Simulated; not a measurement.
# Ca3Li3Ni3, RPBE: a self-consistent calculation at fixed positions

Program: an electronic-structure code (development build), plane waves with its own PAW datasets. The cell is a known structure type with other elements put in, at an estimated volume. It was generated, and needn't be a real material.

## Input

Lengths are in Å, energies in eV and positions fractional. Keys for the starting density, mixing and convergence are left out.

```yaml
crystal:
  lattice:
    - [2.16282403, 3.7461186, 0.0]
    - [-2.16282403, 3.7461186, 0.0]
    - [0.0, 0.0, 9.63690993]
  atoms:
    - { symbol: Ca, position: [0.0, 0.0, 0.3342], spin: 0.0 }
    - { symbol: Ca, position: [0.0, 0.0, 0.6658], spin: 0.0 }
    - { symbol: Ca, position: [0.0, 0.0, 0.0], spin: 0.0 }
    - { symbol: Li, position: [0.6667, 0.6666, 0.208], spin: 0.0 }
    - { symbol: Li, position: [0.6666, 0.6667, 0.792], spin: 0.0 }
    - { symbol: Li, position: [0.3333, 0.3334, 0.5], spin: 0.0 }
    - { symbol: Ni, position: [0.3333, 0.3334, 0.1533], spin: 2.0 }
    - { symbol: Ni, position: [0.3334, 0.3333, 0.8467], spin: 2.0 }
    - { symbol: Ni, position: [0.6667, 0.6666, 0.5], spin: 2.0 }
kpoints:
  mp_grid: { grid: [5, 5, 2], shift: [0.0, 0.0, 0.5] }
magnetization:
  spin_polarized: true
scf:
  occupations: { method: fermi_dirac }
hamiltonian:
  pseudopotentials: { kind: paw }
  xc: rpbe
basis:
  ecutwfc: 420
```

## Result

- Free energy: -23612.7217 eV per cell, -2623.6357 eV per atom (its zero depends on the PAW datasets)
- Energy extrapolated to zero smearing: -23612.6472 eV per cell
- Valence electrons: 93
- k-points at the start of the run: 25
- Spin: collinear, with every site's spin moment under 0.01 μB

Electrons near each atom are the smooth valence density's integral over a sphere (radii in Å: Ca 1.40, Li 1.40, Ni 1.38). The spheres may overlap, only waves up to 11 Å⁻¹ are summed, and the values aren't ionic charges.

| Atom | Electrons |
|---|---|
| Ca 1 | 8.58 |
| Ca 2 | 8.58 |
| Ca 3 | 8.52 |
| Li 4 | 2.92 |
| Li 5 | 2.92 |
| Li 6 | 3.01 |
| Ni 7 | 17.41 |
| Ni 8 | 17.41 |
| Ni 9 | 17.48 |

Long-wave Fourier components of the smooth valence density, as its integral over the cell times exp(-iG·r), in electrons:

| h k l | d, Å | Re | Im |
|---|---|---|---|
| 0 0 1 | 9.637 | 1.04 | 0.00 |
| 0 0 2 | 4.819 | 3.29 | 0.00 |
| 1 0 0 | 3.746 | -5.80 | -11.2 |
| 0 1 0 | 3.746 | -5.81 | -11.2 |
| 1 1 0 | 3.746 | -5.80 | 11.2 |
| 1 0 1 | 3.492 | -0.60 | -24.4 |
| 1 0 -1 | 3.492 | -0.59 | -24.4 |
| 0 1 1 | 3.492 | -0.59 | -24.3 |
| 0 1 -1 | 3.492 | -0.59 | -24.4 |
| 1 1 1 | 3.492 | -0.59 | 24.4 |
| 1 1 -1 | 3.492 | -0.59 | 24.4 |
| 0 0 3 | 3.212 | -28.1 | 0.00 |
| 1 0 2 | 2.958 | -1.27 | 15.6 |
| 1 0 -2 | 2.958 | -1.26 | 15.6 |

This state isn't known to be the ground state.
